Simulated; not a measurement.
# Se4Nb2Na2, PBE: a self-consistent calculation at fixed positions

Program: an electronic-structure code (development build), plane waves with its own PAW datasets. The cell is strained, with displaced atoms. It was generated, and needn't be a real material.

## Input

Lengths are in Å, energies in eV and positions fractional. Keys for the starting density, mixing and convergence are left out.

```yaml
crystal:
  lattice:
    - [1.78741, 3.040061, 0.0073]
    - [-1.717178, 2.999512, -0.013931]
    - [0.093852, -0.016925, 15.602868]
  atoms:
    - { symbol: Se, position: [0.413743, 0.324031, 0.144625] }
    - { symbol: Se, position: [0.621013, 0.65943, 0.641887] }
    - { symbol: Se, position: [0.351115, 0.397746, 0.355209] }
    - { symbol: Se, position: [0.690128, 0.643473, 0.856722] }
    - { symbol: Nb, position: [0.024508, 0.035397, 0.249589], spin: 1, spin_axis: [-0.01579, 0.90144, -0.43262] }
    - { symbol: Nb, position: [0.00785, 0.025635, 0.742916], spin: 1, spin_axis: [0.45159, -0.32738, 0.82999] }
    - { symbol: Na, position: [0.951835, 0.056965, 0.003635] }
    - { symbol: Na, position: [0.918376, 0.006804, 0.488815] }
kpoints:
  mp_grid: { grid: [6, 6, 2], shift: [0.5, 0.0, 0.0] }
magnetization:
  noncollinear: true
  spin_orbit: false
scf:
  occupations: { method: gaussian, width: 0.0203 }
hamiltonian:
  pseudopotentials: { kind: paw }
  xc: pbe
basis:
  ecutwfc: 420
```

## Result

- Free energy: -33961.0174 eV per cell, -4245.1272 eV per atom (its zero depends on the PAW datasets)
- Energy extrapolated to zero smearing: -33961.0174 eV per cell
- Valence electrons: 108
- k-points at the start of the run: 36
- Spin: spinor wavefunctions, with every site's spin moment under 0.01 μB

Electrons near each atom are the smooth valence density's integral over a sphere (radii in Å: Se 1.40, Nb 1.40, Na 1.40). The spheres may overlap, only waves up to 11 Å⁻¹ are summed, and the values aren't ionic charges.

| Atom | Electrons |
|---|---|
| Se 1 | 15.25 |
| Se 2 | 15.28 |
| Se 3 | 15.26 |
| Se 4 | 15.14 |
| Nb 5 | 11.43 |
| Nb 6 | 11.40 |
| Na 7 | 8.30 |
| Na 8 | 8.32 |

Long-wave Fourier components of the smooth valence density, as its integral over the cell times exp(-iG·r), in electrons:

| h k l | d, Å | Re | Im |
|---|---|---|---|
| 0 0 1 | 15.602 | -0.60 | -1.08 |
| 0 0 2 | 7.801 | -20.5 | -0.35 |
| 0 0 3 | 5.201 | 1.27 | -1.05 |
| 0 0 4 | 3.901 | -13.8 | 2.53 |
| 0 0 5 | 3.120 | -0.70 | -2.94 |
| 1 0 0 | 3.062 | -2.12 | 7.20 |
| 1 1 0 | 3.019 | 17.2 | 0.41 |
| 1 0 1 | 3.010 | -24.6 | 4.96 |
| 0 1 0 | 3.000 | -0.14 | -3.75 |
| 1 0 -1 | 2.999 | 26.5 | -0.45 |
| 1 1 -1 | 2.966 | -33.9 | 2.93 |
| 1 1 1 | 2.963 | 29.6 | -7.84 |
| 0 1 -1 | 2.953 | 28.0 | -4.73 |
| 0 1 1 | 2.940 | -25.6 | -4.11 |

This state isn't known to be the ground state.
